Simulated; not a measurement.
# Si6Ir6Sm2, a composed functional: a self-consistent calculation at fixed positions

Program: an electronic-structure code (development build), plane waves with its own PAW datasets. The cell is a slab in vacuum. It was generated, and needn't be a real material.

## Input

Lengths are in Å, energies in eV and positions fractional. Keys for the starting density, mixing and convergence are left out.

```yaml
crystal:
  lattice:
    - [4.090914, 0.0, 0.0]
    - [-0.021698, 4.098211, 0.0]
    - [0.0, 0.0, 22.664104]
  atoms:
    - { symbol: Si, position: [0.163511, 0.230144, 0.189261] }
    - { symbol: Ir, position: [0.722868, 0.200767, 0.13005] }
    - { symbol: Ir, position: [0.194178, 0.724386, 0.13472] }
    - { symbol: Ir, position: [0.744101, 0.173703, 0.262114] }
    - { symbol: Ir, position: [0.234928, 0.720569, 0.265003] }
    - { symbol: Si, position: [0.129142, 0.682445, 0.461212] }
    - { symbol: Si, position: [0.64478, 0.211487, 0.488144] }
    - { symbol: Si, position: [0.214211, 0.12464, 0.085148] }
    - { symbol: Si, position: [0.147924, 0.200011, 0.326519] }
    - { symbol: Ir, position: [0.598303, 0.75817, 0.539657] }
    - { symbol: Ir, position: [0.100344, 0.177045, 0.418152] }
    - { symbol: Sm, position: [0.716688, 0.605002, 0.358544] }
    - { symbol: Sm, position: [0.683624, 0.695346, 0.029123] }
    - { symbol: Si, position: [0.671913, 0.690156, 0.201213] }
kpoints:
  mp_grid: { grid: [5, 5, 1], shift: [0.5, 0.0, 0.0] }
magnetization:
  spin_polarized: false
scf:
  occupations: { method: fermi_dirac, width: 0.0511 }
  lower_state_search: "off"
hamiltonian:
  pseudopotentials: { kind: paw }
  xc: { exchange: rpw86, correlation: lyp }
basis:
  ecutwfc: 420
```

## Result

- Free energy: -92466.8862 eV per cell, -6604.7776 eV per atom (its zero depends on the PAW datasets)
- Energy extrapolated to zero smearing: -92466.7857 eV per cell
- Valence electrons: 158
- k-points at the start of the run: 13
- Spin: not polarised

Electrons near each atom are the smooth valence density's integral over a sphere (radii in Å: Si 1.40, Ir 1.40, Sm 1.40). The spheres may overlap, only waves up to 11 Å⁻¹ are summed, and the values aren't ionic charges.

| Atom | Electrons |
|---|---|
| Si 1 | 4.47 |
| Ir 2 | 16.56 |
| Ir 3 | 16.72 |
| Ir 4 | 16.48 |
| Ir 5 | 16.35 |
| Si 6 | 3.84 |
| Si 7 | 3.76 |
| Si 8 | 4.99 |
| Si 9 | 4.80 |
| Ir 10 | 15.92 |
| Ir 11 | 16.69 |
| Sm 12 | 14.04 |
| Sm 13 | 13.75 |
| Si 14 | 4.16 |

Long-wave Fourier components of the smooth valence density, as its integral over the cell times exp(-iG·r), in electrons:

| h k l | d, Å | Re | Im |
|---|---|---|---|
| 0 0 1 | 22.664 | -9.15 | -91.7 |
| 0 0 2 | 11.332 | -0.53 | -14.0 |
| 0 0 3 | 7.555 | -11.9 | -10.1 |
| 0 0 4 | 5.666 | 0.42 | -14.4 |
| 0 0 5 | 4.533 | -9.89 | 4.01 |
| 0 1 0 | 4.098 | 0.47 | 16.3 |
| 1 0 0 | 4.091 | -1.83 | 17.8 |
| 0 1 1 | 4.033 | -3.24 | 2.35 |
| 0 1 -1 | 4.033 | 0.57 | 3.42 |
| 1 0 1 | 4.026 | 1.74 | -6.91 |
| 1 0 -1 | 4.026 | -3.29 | 10.9 |
| 0 1 2 | 3.854 | 10.6 | 6.34 |
| 0 1 -2 | 3.854 | -12.7 | 15.9 |
| 1 0 2 | 3.848 | -4.94 | 21.3 |

A later search on this cell and these settings reached a state 1.6 meV per atom lower, so the state above isn't the ground state.
